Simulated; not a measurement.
# Ca2B12, a composed functional: a self-consistent calculation at fixed positions

Program: an electronic-structure code (development build), plane waves with its own PAW datasets. The cell is strained, with displaced atoms. It was generated, and needn't be a real material.

## Input

Lengths are in Å, energies in eV and positions fractional. Keys for the starting density, mixing and convergence are left out.

```yaml
crystal:
  lattice:
    - [4.178045, -0.014647, -4.051905]
    - [-0.017845, 4.207617, -0.003198]
    - [4.010831, -0.021044, 3.884691]
  atoms:
    - { symbol: Ca, position: [0.999128, 0.997314, 0.990993] }
    - { symbol: Ca, position: [0.49582, 0.025361, 0.47625] }
    - { symbol: B, position: [0.152568, 0.478165, 0.354248] }
    - { symbol: B, position: [0.664851, 0.512961, 0.86687] }
    - { symbol: B, position: [0.360425, 0.476549, 0.157797] }
    - { symbol: B, position: [0.844427, 0.532104, 0.65329] }
    - { symbol: B, position: [0.348594, 0.485889, 0.860775] }
    - { symbol: B, position: [0.849815, 0.516619, 0.348978] }
    - { symbol: B, position: [0.146926, 0.489995, 0.636479] }
    - { symbol: B, position: [0.638104, 0.50354, 0.13646] }
    - { symbol: B, position: [0.997872, 0.200086, 0.471314] }
    - { symbol: B, position: [0.504265, 0.183844, 0.016192] }
    - { symbol: B, position: [0.026034, 0.796646, 0.5012] }
    - { symbol: B, position: [0.494881, 0.788426, 0.991948] }
kpoints:
  mp_grid: { grid: [3, 4, 3], shift: [0.5, 0.5, 0.0] }
magnetization:
  spin_polarized: false
scf:
  occupations: { method: methfessel_paxton, width: 0.0116 }
  lower_state_search: "off"
hamiltonian:
  pseudopotentials: { kind: paw }
  xc:
    exchange: { pbe: { weight: 1.0, kappa: 0.843, mu: 0.1129 } }
    correlation: lyp
basis:
  ecutwfc: 420
```

## Result

- Free energy: -5398.3006 eV per cell, -385.5929 eV per atom (its zero depends on the PAW datasets)
- Energy extrapolated to zero smearing: -5398.3006 eV per cell
- Valence electrons: 56
- k-points at the start of the run: 18
- Spin: not polarised

Electrons near each atom are the smooth valence density's integral over a sphere (radii in Å: Ca 1.40, B 1.15). The spheres may overlap, only waves up to 11 Å⁻¹ are summed, and the values aren't ionic charges.

| Atom | Electrons |
|---|---|
| Ca 1 | 8.40 |
| Ca 2 | 8.43 |
| B 3 | 3.98 |
| B 4 | 3.90 |
| B 5 | 3.92 |
| B 6 | 3.63 |
| B 7 | 3.53 |
| B 8 | 3.53 |
| B 9 | 3.74 |
| B 10 | 4.02 |
| B 11 | 3.56 |
| B 12 | 3.58 |
| B 13 | 3.61 |
| B 14 | 3.71 |

Long-wave Fourier components of the smooth valence density, as its integral over the cell times exp(-iG·r), in electrons:

| h k l | d, Å | Re | Im |
|---|---|---|---|
| 1 0 0 | 5.817 | -0.17 | -0.41 |
| 0 0 1 | 5.581 | 0.33 | -1.57 |
| 0 1 0 | 4.207 | -0.10 | -0.94 |
| 1 0 1 | 4.092 | -0.52 | 2.56 |
| 1 0 -1 | 3.966 | 0.27 | -0.61 |
| 1 -1 0 | 3.417 | 0.99 | -1.54 |
| 1 1 0 | 3.401 | -0.73 | 0.91 |
| 0 1 -1 | 3.371 | 1.11 | 1.44 |
| 0 1 1 | 3.348 | -1.09 | 0.49 |
| 1 -1 1 | 2.946 | 13.3 | 1.55 |
| 1 1 1 | 2.921 | 13.3 | -0.20 |
| 2 0 0 | 2.909 | 12.9 | -0.07 |
| 1 1 -1 | 2.889 | 12.6 | -1.76 |
| 1 -1 -1 | 2.883 | 12.8 | -0.08 |

This state isn't known to be the ground state.
